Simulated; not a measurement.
# Pb4Fe3F8Cl, r2SCAN: a self-consistent calculation at fixed positions

Program: an electronic-structure code (development build), plane waves with its own PAW datasets. The cell is a known structure type with other elements put in, at an estimated volume. It was generated, and needn't be a real material.

## Input

Lengths are in Å, energies in eV and positions fractional. Keys for the starting density, mixing and convergence are left out.

```yaml
crystal:
  lattice:
    - [3.982388, 0.0, 0.0]
    - [0.0, 3.982388, 0.0]
    - [0.0, 0.0, 15.553662]
  atoms:
    - { symbol: Pb, position: [0.0, 0.0, 0.0] }
    - { symbol: Pb, position: [0.0, 0.0, 0.237] }
    - { symbol: Pb, position: [0.0, 0.0, 0.501] }
    - { symbol: Pb, position: [0.0, 0.0, 0.745] }
    - { symbol: Fe, position: [0.5, 0.5, 0.363] }
    - { symbol: Fe, position: [0.5, 0.5, 0.619] }
    - { symbol: Fe, position: [0.5, 0.5, 0.87] }
    - { symbol: F, position: [0.5, 0.0, 0.339] }
    - { symbol: F, position: [0.0, 0.5, 0.339] }
    - { symbol: F, position: [0.5, 0.5, 0.478] }
    - { symbol: F, position: [0.5, 0.0, 0.607] }
    - { symbol: F, position: [0.0, 0.5, 0.607] }
    - { symbol: F, position: [0.5, 0.5, 0.747] }
    - { symbol: F, position: [0.5, 0.0, 0.915] }
    - { symbol: F, position: [0.0, 0.5, 0.915] }
    - { symbol: Cl, position: [0.5, 0.5, 0.121] }
kpoints:
  mp_grid: { grid: [5, 5, 2], shift: [0.5, 0.5, 0.5] }
magnetization:
  spin_polarized: false
scf:
  occupations: { method: fermi_dirac, width: 0.0326 }
  lower_state_search: "off"
hamiltonian:
  pseudopotentials: { kind: paw }
  xc: r2scan
basis:
  ecutwfc: 500
```

## Result

- Free energy: -68696.5046 eV per cell, -4293.5315 eV per atom (its zero depends on the PAW datasets)
- Energy extrapolated to zero smearing: -68696.4806 eV per cell
- Valence electrons: 167
- k-points at the start of the run: 6
- Spin: not polarised

Electrons near each atom are the smooth valence density's integral over a sphere (radii in Å: Pb 1.40, Fe 1.40, F 0.96, Cl 1.28). The spheres may overlap, only waves up to 11 Å⁻¹ are summed, and the values aren't ionic charges.

| Atom | Electrons |
|---|---|
| Pb 1 | 11.84 |
| Pb 2 | 11.81 |
| Pb 3 | 11.80 |
| Pb 4 | 11.85 |
| Fe 5 | 16.13 |
| Fe 6 | 15.90 |
| Fe 7 | 15.62 |
| F 8 | 6.75 |
| F 9 | 6.75 |
| F 10 | 6.80 |
| F 11 | 6.76 |
| F 12 | 6.76 |
| F 13 | 6.77 |
| F 14 | 6.75 |
| F 15 | 6.75 |
| Cl 16 | 6.16 |

Long-wave Fourier components of the smooth valence density, as its integral over the cell times exp(-iG·r), in electrons:

| h k l | d, Å | Re | Im |
|---|---|---|---|
| 0 0 1 | 15.554 | -18.7 | 15.6 |
| 0 0 2 | 7.777 | 1.68 | 18.0 |
| 0 0 3 | 5.185 | 16.9 | 22.1 |
| 0 1 0 | 3.982 | -18.2 | 0.00 |
| 1 0 0 | 3.982 | -18.2 | 0.00 |
| 0 0 4 | 3.888 | -19.6 | -4.96 |
| 0 1 1 | 3.858 | 12.2 | -10.2 |
| 0 1 -1 | 3.858 | 12.2 | 10.2 |
| 1 0 1 | 3.858 | 12.2 | -10.2 |
| 1 0 -1 | 3.858 | 12.2 | 10.2 |
| 0 1 2 | 3.545 | 1.83 | -11.4 |
| 0 1 -2 | 3.545 | 1.83 | 11.4 |
| 1 0 2 | 3.545 | 1.83 | -11.4 |
| 1 0 -2 | 3.545 | 1.83 | 11.4 |

This state isn't known to be the ground state.
